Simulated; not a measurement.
# Al7N8, r2SCAN: a self-consistent calculation at fixed positions

Program: an electronic-structure code (development build), plane waves with its own PAW datasets. The cell is a crystal's, with a point defect. It was generated, and needn't be a real material.

## Input

Lengths are in Å, energies in eV and positions fractional. Keys for the starting density, mixing and convergence are left out.

```yaml
crystal:
  lattice:
    - [0.0, 4.39334385, 4.39334385]
    - [4.39334385, 0.0, 4.39334385]
    - [4.39334385, 4.39334385, 0.0]
  atoms:
    - { symbol: Al, position: [0.0, 0.0, 0.5] }
    - { symbol: Al, position: [0.0, 0.5, 0.0] }
    - { symbol: Al, position: [0.0, 0.5, 0.5] }
    - { symbol: Al, position: [0.5, 0.0, 0.0] }
    - { symbol: Al, position: [0.5, 0.0, 0.5] }
    - { symbol: Al, position: [0.5, 0.5, 0.0] }
    - { symbol: Al, position: [0.5, 0.5, 0.5] }
    - { symbol: "N", position: [0.125, 0.125, 0.125], spin: 0.25 }
    - { symbol: "N", position: [0.125, 0.125, 0.625], spin: 0.25 }
    - { symbol: "N", position: [0.125, 0.625, 0.125], spin: 0.25 }
    - { symbol: "N", position: [0.125, 0.625, 0.625] }
    - { symbol: "N", position: [0.625, 0.125, 0.125], spin: 0.25 }
    - { symbol: "N", position: [0.625, 0.125, 0.625] }
    - { symbol: "N", position: [0.625, 0.625, 0.125] }
    - { symbol: "N", position: [0.625, 0.625, 0.625] }
kpoints:
  mp_grid: { grid: [4, 4, 4], shift: [0.0, 0.0, 0.0] }
magnetization:
  spin_polarized: true
scf:
  occupations: { method: fermi_dirac }
hamiltonian:
  pseudopotentials: { kind: paw }
  xc: r2scan
basis:
  ecutwfc: 500
total_charge: -2
```

## Result

- Free energy: -6863.7042 eV per cell, -457.5803 eV per atom (its zero depends on the PAW datasets)
- Energy extrapolated to zero smearing: -6863.6477 eV per cell
- Valence electrons: 63
- k-points at the start of the run: 8
- Spin: collinear
- Total spin moment of the cell: about 1.0 μB

Electrons near each atom are the smooth valence density's integral over a sphere (radii in Å: Al 1.40, N 1.02). The spheres may overlap, only waves up to 11 Å⁻¹ are summed, and the values aren't ionic charges. The spin moments are the program's own, from other spheres that don't overlap.

| Atom | Electrons | Spin moment, μB |
|---|---|---|
| Al 1 | 3.45 | 0.00 |
| Al 2 | 3.45 | 0.00 |
| Al 3 | 3.45 | 0.00 |
| Al 4 | 3.45 | 0.00 |
| Al 5 | 3.45 | 0.00 |
| Al 6 | 3.45 | 0.00 |
| Al 7 | 3.43 | 0.00 |
| N 8 | 5.04 | 0.21 |
| N 9 | 5.04 | 0.21 |
| N 10 | 5.04 | 0.21 |
| N 11 | 5.24 | 0.00 |
| N 12 | 5.04 | 0.21 |
| N 13 | 5.24 | 0.00 |
| N 14 | 5.24 | 0.00 |
| N 15 | 5.24 | 0.00 |

Long-wave Fourier components of the smooth valence density, as its integral over the cell times exp(-iG·r), in electrons:

| h k l | d, Å | Re | Im |
|---|---|---|---|
| 0 0 1 | 5.073 | -1.40 | -0.16 |
| 0 1 0 | 5.073 | -1.40 | -0.16 |
| 1 0 0 | 5.073 | -1.40 | -0.16 |
| 1 1 1 | 5.073 | -1.40 | 0.16 |
| 0 1 1 | 4.393 | -1.26 | 0.00 |
| 1 0 1 | 4.393 | -1.26 | 0.00 |
| 1 1 0 | 4.393 | -1.26 | 0.00 |
| 0 1 -1 | 3.107 | -0.47 | 0.00 |
| 1 0 -1 | 3.107 | -0.47 | 0.00 |
| 1 1 2 | 3.107 | -0.47 | 0.00 |
| 1 2 1 | 3.107 | -0.47 | 0.00 |
| 1 -1 0 | 3.107 | -0.47 | 0.00 |
| 2 1 1 | 3.107 | -0.47 | 0.00 |
| 0 1 2 | 2.649 | -0.15 | 0.10 |

This state isn't known to be the ground state.
